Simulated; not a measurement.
# Ta4O18Sr2Ba6, r2SCAN: a self-consistent calculation at fixed positions

Program: an electronic-structure code (development build), plane waves with its own PAW datasets. The cell is a slab in vacuum. It was generated, and needn't be a real material.

## Input

Lengths are in Å, energies in eV and positions fractional. Keys for the starting density, mixing and convergence are left out.

```yaml
crystal:
  lattice:
    - [5.993233, 0.0, 0.0]
    - [3.013323, -5.1563, 0.0]
    - [0.0, 0.0, 30.99038977]
  atoms:
    - { symbol: Ta, position: [0.298996, 0.347523, 0.4032634] }
    - { symbol: Ta, position: [0.337757, 0.353573, 0.6434666] }
    - { symbol: Ta, position: [0.683008, 0.621132, 0.31722296] }
    - { symbol: Ta, position: [0.632066, 0.70814, 0.56034278] }
    - { symbol: O, position: [0.657695, 0.179692, 0.44033976] }
    - { symbol: O, position: [0.637747, 0.169997, 0.68374954] }
    - { symbol: O, position: [0.181592, 0.173938, 0.44391303] }
    - { symbol: O, position: [0.164614, 0.159689, 0.68937131] }
    - { symbol: O, position: [0.169234, 0.669674, 0.43801557] }
    - { symbol: O, position: [0.147997, 0.666858, 0.68974604] }
    - { symbol: O, position: [0.316275, 0.860719, 0.28241279] }
    - { symbol: O, position: [0.33277, 0.846398, 0.52506152] }
    - { symbol: O, position: [0.8269, 0.32381, 0.28115211] }
    - { symbol: O, position: [0.785165, 0.370799, 0.52452709] }
    - { symbol: O, position: [0.845645, 0.811235, 0.28302573] }
    - { symbol: O, position: [0.860502, 0.803725, 0.52547283] }
    - { symbol: Sr, position: [0.972018, 0.051482, 0.47996426] }
    - { symbol: Sr, position: [0.944475, 0.019776, 0.72572142] }
    - { symbol: Ba, position: [0.985997, 0.019481, 0.35539049] }
    - { symbol: Ba, position: [0.024698, 0.976873, 0.6043239] }
    - { symbol: O, position: [0.483507, 0.507522, 0.36342834] }
    - { symbol: O, position: [0.486841, 0.489054, 0.60445683] }
    - { symbol: O, position: [0.48327, 0.000499, 0.3598854] }
    - { symbol: O, position: [0.481114, 0.003035, 0.60755456] }
    - { symbol: O, position: [0.015896, 0.506521, 0.3637879] }
    - { symbol: O, position: [0.984534, 0.506414, 0.60279377] }
    - { symbol: Ba, position: [0.338809, 0.331911, 0.27427858] }
    - { symbol: Ba, position: [0.299019, 0.346688, 0.52244648] }
    - { symbol: Ba, position: [0.66657, 0.651833, 0.44217145] }
    - { symbol: Ba, position: [0.669685, 0.664499, 0.68934098] }
kpoints:
  mp_grid: { grid: [4, 4, 1], shift: [0.0, 0.0, 0.0] }
magnetization:
  spin_polarized: false
scf:
  occupations: { method: gaussian, width: 0.2198 }
  lower_state_search: "off"
hamiltonian:
  pseudopotentials: { kind: paw }
  xc: r2scan
efield:
  axis: 3
  dipole_correction: true
basis:
  ecutwfc: 500
```

## Result

- Free energy: -92945.4663 eV per cell, -3098.1822 eV per atom (its zero depends on the PAW datasets)
- Energy extrapolated to zero smearing: -92945.3829 eV per cell
- Valence electrons: 240
- k-points at the start of the run: 10
- Spin: not polarised

Electrons near each atom are the smooth valence density's integral over a sphere (radii in Å: Ta 1.40, O 0.95, Sr 1.40, Ba 1.40). The spheres may overlap, only waves up to 11 Å⁻¹ are summed, and the values aren't ionic charges.

| Atom | Electrons |
|---|---|
| Ta 1 | 11.50 |
| Ta 2 | 11.26 |
| Ta 3 | 11.17 |
| Ta 4 | 11.40 |
| O 5 | 5.73 |
| O 6 | 5.77 |
| O 7 | 5.80 |
| O 8 | 5.62 |
| O 9 | 5.71 |
| O 10 | 5.67 |
| O 11 | 5.50 |
| O 12 | 5.75 |
| O 13 | 5.66 |
| O 14 | 5.71 |
| O 15 | 5.54 |
| O 16 | 5.67 |
| Sr 17 | 8.78 |
| Sr 18 | 8.53 |
| Ba 19 | 7.34 |
| Ba 20 | 7.34 |
| O 21 | 5.68 |
| O 22 | 5.74 |
| O 23 | 5.62 |
| O 24 | 5.72 |
| O 25 | 5.76 |
| O 26 | 5.65 |
| Ba 27 | 7.27 |
| Ba 28 | 7.35 |
| Ba 29 | 7.33 |
| Ba 30 | 7.31 |

Long-wave Fourier components of the smooth valence density, as its integral over the cell times exp(-iG·r), in electrons:

| h k l | d, Å | Re | Im |
|---|---|---|---|
| 0 0 1 | 30.990 | -156 | -7.67 |
| 0 0 2 | 15.495 | 5.53 | 1.33 |
| 0 0 3 | 10.330 | 52.4 | 7.93 |
| 0 0 4 | 7.748 | -8.30 | -3.47 |
| 0 0 5 | 6.198 | -27.1 | -5.89 |
| 1 1 0 | 5.189 | -5.04 | 0.22 |
| 1 0 0 | 5.174 | -4.02 | -1.87 |
| 0 0 6 | 5.165 | 2.82 | 1.34 |
| 0 1 0 | 5.156 | -9.12 | -2.24 |
| 1 1 1 | 5.118 | -2.86 | 6.37 |
| 1 1 -1 | 5.118 | 14.1 | -5.31 |
| 1 0 1 | 5.104 | 8.33 | 7.71 |
| 1 0 -1 | 5.104 | 1.49 | -1.08 |
| 0 1 1 | 5.086 | 10.6 | 10.9 |

This state isn't known to be the ground state.
